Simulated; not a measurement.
# TbAs, PBE: a self-consistent calculation at fixed positions

Program: an electronic-structure code (development build), plane waves with its own PAW datasets. The cell matches entry 1008992 of the Crystallography Open Database, at 1.021 times its volume per atom.

## Input

Lengths are in Å, energies in eV and positions fractional. Keys for the starting density, mixing and convergence are left out.

```yaml
crystal:
  lattice:
    - [0.0, 2.932373, 2.932373]
    - [2.932373, 0.0, 2.932373]
    - [2.932373, 2.932373, 0.0]
  atoms:
    - { symbol: Tb, position: [0.5, 0.5, 0.5] }
    - { symbol: As, position: [0.0, 0.0, 0.0] }
kpoints:
  mp_grid: { grid: [5, 5, 5], shift: [0.0, 0.0, 0.0] }
magnetization:
  spin_polarized: false
scf:
  occupations: { method: fermi_dirac }
  lower_state_search: "off"
hamiltonian:
  pseudopotentials: { kind: paw }
  xc: pbe
basis:
  ecutwfc: 420
```

## Result

- Free energy: -14797.5691 eV per cell, -7398.7846 eV per atom (its zero depends on the PAW datasets)
- Energy extrapolated to zero smearing: -14797.1617 eV per cell
- Valence electrons: 34
- k-points at the start of the run: 10
- Spin: not polarised

Electrons near each atom are the smooth valence density's integral over a sphere (radii in Å: Tb 1.40, As 1.40). The spheres may overlap, only waves up to 11 Å⁻¹ are summed, and the values aren't ionic charges.

| Atom | Electrons |
|---|---|
| Tb 1 | 16.85 |
| As 2 | 14.18 |

Long-wave Fourier components of the smooth valence density, as its integral over the cell times exp(-iG·r), in electrons:

| h k l | d, Å | Re | Im |
|---|---|---|---|
| 0 0 1 | 3.386 | -1.74 | 0.00 |
| 0 1 0 | 3.386 | -1.74 | 0.00 |
| 1 0 0 | 3.386 | -1.74 | 0.00 |
| 1 1 1 | 3.386 | -1.74 | 0.00 |
| 0 1 1 | 2.932 | 21.3 | 0.00 |
| 1 0 1 | 2.932 | 21.3 | 0.00 |
| 1 1 0 | 2.932 | 21.3 | 0.00 |
| 0 1 -1 | 2.074 | 15.5 | 0.00 |
| 1 0 -1 | 2.074 | 15.5 | 0.00 |
| 1 1 2 | 2.074 | 15.5 | 0.00 |
| 1 2 1 | 2.074 | 15.5 | 0.00 |
| 1 -1 0 | 2.074 | 15.5 | 0.00 |
| 2 1 1 | 2.074 | 15.5 | 0.00 |
| 0 1 2 | 1.768 | -0.25 | 0.00 |

This state isn't known to be the ground state.
